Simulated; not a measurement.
# In2O2Cl, a composed functional: a self-consistent calculation at fixed positions

Program: an electronic-structure code (development build), plane waves with its own PAW datasets. The cell is a known structure type with other elements put in, then strained and with its atoms displaced. It was generated, and needn't be a real material.

## Input

Lengths are in Å, energies in eV and positions fractional. Keys for the starting density, mixing and convergence are left out.

```yaml
crystal:
  lattice:
    - [0.087775, 3.748112, 0.020563]
    - [3.813321, 0.087775, -0.028495]
    - [1.997918, 1.88376, -6.336138]
  atoms:
    - { symbol: In, position: [0.144207, 0.156506, 0.69554] }
    - { symbol: In, position: [0.845156, 0.851601, 0.300759] }
    - { symbol: O, position: [0.754793, 0.249949, 0.496023] }
    - { symbol: O, position: [0.244775, 0.740813, 0.502914] }
    - { symbol: Cl, position: [0.501493, 0.491673, 0.997189] }
kpoints:
  mp_grid: { grid: [5, 5, 3], shift: [0.0, 0.0, 0.0] }
magnetization:
  spin_polarized: false
scf:
  occupations: { method: fermi_dirac, width: 0.034 }
  lower_state_search: "off"
hamiltonian:
  pseudopotentials: { kind: paw }
  xc: { exchange: { rpw86: 0.84, b88: 0.16 }, correlation: pbe }
basis:
  ecutwfc: 420
```

## Result

- Free energy: -13520.8556 eV per cell, -2704.1711 eV per atom (its zero depends on the PAW datasets)
- Energy extrapolated to zero smearing: -13520.8518 eV per cell
- Valence electrons: 45
- k-points at the start of the run: 38
- Spin: not polarised

Electrons near each atom are the smooth valence density's integral over a sphere (radii in Å: In 1.40, O 0.95, Cl 1.28). The spheres may overlap, only waves up to 11 Å⁻¹ are summed, and the values aren't ionic charges.

| Atom | Electrons |
|---|---|
| In 1 | 11.29 |
| In 2 | 11.28 |
| O 3 | 5.61 |
| O 4 | 5.61 |
| Cl 5 | 6.13 |

Long-wave Fourier components of the smooth valence density, as its integral over the cell times exp(-iG·r), in electrons:

| h k l | d, Å | Re | Im |
|---|---|---|---|
| 0 0 1 | 6.331 | -12.6 | -0.02 |
| 0 1 1 | 3.664 | 5.83 | -0.45 |
| 0 1 0 | 3.633 | 5.25 | -0.49 |
| 1 0 0 | 3.602 | 6.08 | 0.38 |
| 1 0 1 | 3.580 | 5.35 | 0.40 |
| 0 0 2 | 3.166 | 0.79 | -0.09 |
| 0 1 2 | 2.850 | -16.8 | -0.26 |
| 1 0 -1 | 2.817 | -17.2 | -0.20 |
| 0 1 -1 | 2.807 | -16.3 | 0.40 |
| 1 0 2 | 2.786 | -16.7 | -0.84 |
| 1 1 1 | 2.735 | 8.42 | 0.17 |
| 1 -1 0 | 2.611 | 7.88 | 0.83 |
| 1 1 2 | 2.513 | 6.27 | 0.36 |
| 1 1 0 | 2.508 | 6.34 | 0.32 |

This state isn't known to be the ground state.
